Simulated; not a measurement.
# Si2Ru2Ho, PBE: a self-consistent calculation at fixed positions

Program: an electronic-structure code (development build), plane waves with its own PAW datasets. The cell is a known structure type with other elements put in, then strained and with its atoms displaced. It was generated, and needn't be a real material.

## Input

Lengths are in Å, energies in eV and positions fractional. Keys for the starting density, mixing and convergence are left out.

```yaml
crystal:
  lattice:
    - [-0.009816, 3.840551, 0.006445]
    - [3.833709, -0.009816, 0.000954]
    - [1.910672, 1.906757, -5.133292]
  atoms:
    - { symbol: Si, position: [0.379656, 0.372262, 0.247189] }
    - { symbol: Si, position: [0.62815, 0.611628, 0.742396] }
    - { symbol: Ru, position: [0.746974, 0.242433, 0.504713] }
    - { symbol: Ru, position: [0.255738, 0.751741, 0.505937] }
    - { symbol: Ho, position: [0.999445, 0.998649, 0.008794] }
kpoints:
  mp_grid: { grid: [5, 5, 4], shift: [0.5, 0.5, 0.5] }
magnetization:
  spin_polarized: false
scf:
  occupations: { method: gaussian, width: 0.0891 }
  lower_state_search: "off"
hamiltonian:
  pseudopotentials: { kind: paw }
  xc: pbe
basis:
  ecutwfc: 420
```

## Result

- Free energy: -24348.6917 eV per cell, -4869.7383 eV per atom (its zero depends on the PAW datasets)
- Energy extrapolated to zero smearing: -24348.6139 eV per cell
- Valence electrons: 61
- k-points at the start of the run: 50
- Spin: not polarised

Electrons near each atom are the smooth valence density's integral over a sphere (radii in Å: Si 1.40, Ru 1.40, Ho 1.40). The spheres may overlap, only waves up to 11 Å⁻¹ are summed, and the values aren't ionic charges.

| Atom | Electrons |
|---|---|
| Si 1 | 4.20 |
| Si 2 | 4.43 |
| Ru 3 | 15.79 |
| Ru 4 | 15.78 |
| Ho 5 | 19.04 |

Long-wave Fourier components of the smooth valence density, as its integral over the cell times exp(-iG·r), in electrons:

| h k l | d, Å | Re | Im |
|---|---|---|---|
| 0 0 1 | 5.137 | -9.21 | -0.08 |
| 1 0 0 | 3.601 | 12.2 | 0.12 |
| 1 0 1 | 3.593 | 13.6 | -0.84 |
| 0 1 0 | 3.592 | 13.4 | 0.01 |
| 0 1 1 | 3.591 | 12.2 | -0.90 |
| 1 -1 0 | 2.720 | -3.33 | 0.28 |
| 1 1 1 | 2.706 | -3.30 | -0.02 |
| 0 0 2 | 2.568 | 27.0 | -2.53 |
| 1 0 -1 | 2.560 | 13.4 | 0.66 |
| 0 1 -1 | 2.555 | 12.5 | 0.76 |
| 0 1 2 | 2.553 | 13.5 | -1.13 |
| 1 0 2 | 2.552 | 12.3 | -1.20 |
| 1 -1 -1 | 2.406 | 26.4 | 0.68 |
| 1 -1 1 | 2.402 | 26.4 | -1.59 |

This state isn't known to be the ground state.
